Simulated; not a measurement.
# O2S4Si2, PBE: a self-consistent calculation at fixed positions

Program: an electronic-structure code (development build), plane waves with its own PAW datasets. The cell is a known structure type with other elements put in, then strained and with its atoms displaced. It was generated, and needn't be a real material.

## Input

Lengths are in Å, energies in eV and positions fractional. Keys for the starting density, mixing and convergence are left out.

```yaml
crystal:
  lattice:
    - [1.452305, 2.469867, 0.067195]
    - [-1.57067, 2.538205, 0.104703]
    - [-0.197822, 0.523427, 15.179268]
  atoms:
    - { symbol: O, position: [0.328459, 0.306054, 0.249972] }
    - { symbol: O, position: [0.656544, 0.646081, 0.749403] }
    - { symbol: S, position: [0.041065, 0.941576, 0.165408] }
    - { symbol: S, position: [0.965853, 0.012469, 0.65315] }
    - { symbol: S, position: [0.960137, 0.984858, 0.346468] }
    - { symbol: S, position: [0.950242, 0.958127, 0.839294] }
    - { symbol: Si, position: [0.961287, 0.013215, 0.001185] }
    - { symbol: Si, position: [0.040416, 0.985477, 0.506365] }
kpoints:
  mp_grid: { grid: [7, 7, 2], shift: [0.0, 0.5, 0.0] }
magnetization:
  spin_polarized: false
scf:
  occupations: { method: fermi_dirac }
  lower_state_search: "off"
hamiltonian:
  pseudopotentials: { kind: paw }
  xc: pbe
basis:
  ecutwfc: 420
```

## Result

- Free energy: -6001.5037 eV per cell, -750.1880 eV per atom (its zero depends on the PAW datasets)
- Energy extrapolated to zero smearing: -6001.3983 eV per cell
- Valence electrons: 44
- k-points at the start of the run: 50
- Spin: not polarised

Electrons near each atom are the smooth valence density's integral over a sphere (radii in Å: O 0.95, S 1.32, Si 1.40). The spheres may overlap, only waves up to 11 Å⁻¹ are summed, and the values aren't ionic charges.

| Atom | Electrons |
|---|---|
| O 1 | 5.48 |
| O 2 | 5.45 |
| S 3 | 5.15 |
| S 4 | 5.20 |
| S 5 | 5.10 |
| S 6 | 5.10 |
| Si 7 | 2.99 |
| Si 8 | 3.18 |

Long-wave Fourier components of the smooth valence density, as its integral over the cell times exp(-iG·r), in electrons:

| h k l | d, Å | Re | Im |
|---|---|---|---|
| 0 0 1 | 15.149 | -0.62 | 0.03 |
| 0 0 2 | 7.575 | -13.3 | -0.22 |
| 0 0 3 | 5.050 | -0.12 | 0.65 |
| 0 0 4 | 3.787 | 3.70 | -0.05 |
| 0 0 5 | 3.030 | 1.43 | 0.03 |
| 0 1 0 | 2.637 | 4.94 | 0.65 |
| 0 1 1 | 2.623 | -6.57 | -0.49 |
| 0 1 -1 | 2.574 | 5.95 | 1.43 |
| 0 1 2 | 2.535 | 1.85 | 0.06 |
| 1 0 0 | 2.534 | 3.84 | 0.70 |
| 0 0 6 | 2.525 | -0.21 | -0.51 |
| 1 0 1 | 2.506 | -7.38 | -0.49 |
| 1 1 0 | 2.498 | 3.61 | 1.14 |
| 1 0 -1 | 2.494 | 6.87 | 0.14 |

This state isn't known to be the ground state.
